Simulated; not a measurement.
# Ho4Ge4Al2, a composed functional: a self-consistent calculation at fixed positions

Program: an electronic-structure code (development build), plane waves with its own PAW datasets. The cell is a known structure type with other elements put in, at an estimated volume. It was generated, and needn't be a real material.

## Input

Lengths are in Å, energies in eV and positions fractional. Keys for the starting density, mixing and convergence are left out.

```yaml
crystal:
  lattice:
    - [6.88055, 0.0, 0.0]
    - [0.0, 6.88055, 0.0]
    - [0.0, 0.0, 4.20636]
  atoms:
    - { symbol: Ho, position: [0.17662, 0.67662, 0.5] }
    - { symbol: Ho, position: [0.32338, 0.17662, 0.5] }
    - { symbol: Ho, position: [0.82338, 0.32338, 0.5] }
    - { symbol: Ho, position: [0.67662, 0.82338, 0.5] }
    - { symbol: Ge, position: [0.6275, 0.1275, 0.0] }
    - { symbol: Ge, position: [0.8725, 0.6275, 0.0] }
    - { symbol: Ge, position: [0.3725, 0.8725, 0.0] }
    - { symbol: Ge, position: [0.1275, 0.3725, 0.0] }
    - { symbol: Al, position: [0.0, 0.0, 0.0] }
    - { symbol: Al, position: [0.5, 0.5, 0.0] }
kpoints:
  mp_grid: { grid: [3, 3, 4], shift: [0.0, 0.0, 0.0] }
magnetization:
  spin_polarized: false
scf:
  occupations: { method: fermi_dirac }
  lower_state_search: standard
hamiltonian:
  pseudopotentials: { kind: paw }
  xc: { exchange: r2scan, correlation: pbe }
basis:
  ecutwfc: 500
```

## Result

- Free energy: -63602.2638 eV per cell, -6360.2264 eV per atom (its zero depends on the PAW datasets)
- Energy extrapolated to zero smearing: -63601.5393 eV per cell
- Valence electrons: 146
- k-points at the start of the run: 19 (the crystal's symmetry wasn't imposed)
- Spin: not polarised

Electrons near each atom are the smooth valence density's integral over a sphere (radii in Å: Ho 1.40, Ge 1.40, Al 1.40). The spheres may overlap, only waves up to 11 Å⁻¹ are summed, and the values aren't ionic charges.

| Atom | Electrons |
|---|---|
| Ho 1 | 18.97 |
| Ho 2 | 18.97 |
| Ho 3 | 18.97 |
| Ho 4 | 18.97 |
| Ge 5 | 13.27 |
| Ge 6 | 13.27 |
| Ge 7 | 13.27 |
| Ge 8 | 13.27 |
| Al 9 | 2.05 |
| Al 10 | 2.05 |

Long-wave Fourier components of the smooth valence density, as the integral over the cell of the density times exp(-iG·r), in electrons:

| h k l | d, Å | Re | Im |
|---|---|---|---|
| 1 1 0 | 4.865 | -33.6 | 0.00 |
| 1 -1 0 | 4.865 | -33.6 | 0.00 |
| 0 0 1 | 4.206 | -17.3 | 0.00 |
| 0 2 0 | 3.440 | -35.3 | 0.00 |
| 2 0 0 | 3.440 | -35.3 | 0.00 |
| 1 1 1 | 3.182 | -7.13 | 0.00 |
| 1 1 -1 | 3.182 | -7.13 | 0.00 |
| 1 -1 1 | 3.182 | -7.13 | 0.00 |
| 1 -1 -1 | 3.182 | -7.13 | 0.00 |
| 1 2 0 | 3.077 | -10.7 | 0.00 |
| 1 -2 0 | 3.077 | 10.7 | 0.00 |
| 2 1 0 | 3.077 | 10.7 | 0.00 |
| 2 -1 0 | 3.077 | -10.7 | 0.00 |
| 0 2 1 | 2.663 | 29.1 | 0.00 |

This state isn't known to be the ground state. Spin polarisation was switched off, and a magnetic state may lie much lower.
